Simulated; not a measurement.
# Tl3Se3As, PBE: a self-consistent calculation at fixed positions

Program: an electronic-structure code (development build), plane waves with its own PAW datasets. The cell is a slab in vacuum. It was generated, and needn't be a real material.

## Input

Lengths are in Å, energies in eV and positions fractional. Keys for the starting density, mixing and convergence are left out.

```yaml
crystal:
  lattice:
    - [6.005927, 0.0, 0.0]
    - [-1.741481, 5.650913, 0.0]
    - [0.0, 0.0, 16.574804]
  atoms:
    - { symbol: Tl, position: [0.10986, 0.110225, 0.065536] }
    - { symbol: Tl, position: [0.277756, 0.863785, 0.2549] }
    - { symbol: Tl, position: [0.870368, 0.235527, 0.263107] }
    - { symbol: Se, position: [0.459778, 0.389423, 0.20221] }
    - { symbol: Se, position: [0.938174, 0.55803, 0.08715] }
    - { symbol: Se, position: [0.591638, 0.928313, 0.075627] }
    - { symbol: As, position: [0.630362, 0.593861, 0.11177] }
kpoints:
  mp_grid: { grid: [3, 3, 1], shift: [0.0, 0.5, 0.0] }
magnetization:
  spin_polarized: false
scf:
  occupations: { method: fermi_dirac }
  lower_state_search: "off"
hamiltonian:
  pseudopotentials: { kind: paw }
  xc: pbe
basis:
  ecutwfc: 420
```

## Result

- Free energy: -55592.7406 eV per cell, -7941.8201 eV per atom (its zero depends on the PAW datasets)
- Energy extrapolated to zero smearing: -55592.6779 eV per cell
- Valence electrons: 102
- k-points at the start of the run: 5
- Spin: not polarised

Electrons near each atom are the smooth valence density's integral over a sphere (radii in Å: Tl 1.40, Se 1.40, As 1.40). The spheres may overlap, only waves up to 11 Å⁻¹ are summed, and the values aren't ionic charges.

| Atom | Electrons |
|---|---|
| Tl 1 | 11.21 |
| Tl 2 | 11.16 |
| Tl 3 | 11.16 |
| Se 4 | 15.41 |
| Se 5 | 15.48 |
| Se 6 | 15.16 |
| As 7 | 15.38 |

Long-wave Fourier components of the smooth valence density, as the integral over the cell of the density times exp(-iG·r), in electrons:

| h k l | d, Å | Re | Im |
|---|---|---|---|
| 0 0 1 | 16.575 | 53.7 | -70.4 |
| 0 0 2 | 8.287 | -9.78 | -54.1 |
| 1 0 0 | 5.740 | -7.90 | 9.66 |
| 0 1 0 | 5.651 | -6.25 | 0.17 |
| 0 0 3 | 5.525 | -9.66 | -19.7 |
| 1 0 1 | 5.424 | 0.35 | 19.9 |
| 1 0 -1 | 5.424 | -6.99 | 2.34 |
| 0 1 1 | 5.349 | -7.93 | 14.4 |
| 0 1 -1 | 5.349 | -0.67 | -0.26 |
| 1 -1 0 | 4.794 | 2.39 | -3.97 |
| 1 0 2 | 4.718 | 21.1 | 18.5 |
| 1 0 -2 | 4.718 | -3.72 | -0.01 |
| 0 1 2 | 4.669 | 13.5 | 24.1 |
| 0 1 -2 | 4.669 | -1.54 | -0.43 |

This state isn't known to be the ground state.
